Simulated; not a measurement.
# O, a composed functional: a self-consistent calculation at fixed positions

Program: an electronic-structure code (development build), plane waves with its own PAW datasets. The system is an isolated atom, molecule or cluster in a periodic box.

## Input

Lengths are in Å, energies in eV and positions fractional. Keys for the starting density, mixing and convergence are left out.

```yaml
crystal:
  lattice:
    - [10.659508, 0.0, 0.0]
    - [0.0, 10.128286, 0.0]
    - [0.0, 0.0, 8.542987]
  atoms:
    - { symbol: O, position: [0.332478, 0.575831, 0.568797] }
kpoints:
  mp_grid: { grid: [1, 1, 1], shift: [0.0, 0.0, 0.0] }
magnetization:
  spin_polarized: false
scf:
  occupations: { method: fermi_dirac }
  lower_state_search: "off"
hamiltonian:
  pseudopotentials: { kind: paw }
  xc: { exchange: r2scan, correlation: pbesol }
basis:
  ecutwfc: 500
```

## Result

- Free energy: -561.6391 eV per cell, -561.6391 eV per atom (its zero depends on the PAW datasets)
- Energy extrapolated to zero smearing: -561.4481 eV per cell
- Valence electrons: 6
- k-points at the start of the run: 1
- Spin: not polarised

Electrons near each atom are the smooth valence density's integral over a sphere (radii in Å: O 0.95). The spheres may overlap, only waves up to 11 Å⁻¹ are summed, and the values aren't ionic charges.

| Atom | Electrons |
|---|---|
| O 1 | 5.03 |

Long-wave Fourier components of the smooth valence density, as its integral over the cell times exp(-iG·r), in electrons:

| h k l | d, Å | Re | Im |
|---|---|---|---|
| 1 0 0 | 10.659 | -2.88 | -5.05 |
| 0 1 0 | 10.128 | -5.15 | 2.66 |
| 0 0 1 | 8.543 | -5.20 | 2.40 |
| 1 1 0 | 7.342 | 4.72 | 3.07 |
| 1 -1 0 | 7.342 | 0.23 | 5.62 |
| 1 0 1 | 6.666 | 4.52 | 3.23 |
| 1 0 -1 | 6.666 | 0.48 | 5.53 |
| 0 1 1 | 6.530 | 3.40 | -4.37 |
| 0 1 -1 | 6.530 | 5.53 | -0.24 |
| 1 1 1 | 5.568 | -5.32 | -0.77 |
| 1 1 -1 | 5.568 | -2.87 | -4.55 |
| 1 -1 1 | 5.568 | -2.45 | -4.78 |
| 1 -1 -1 | 5.568 | 2.05 | -4.97 |
| 2 0 0 | 5.330 | -2.71 | 4.58 |

This state isn't known to be the ground state.
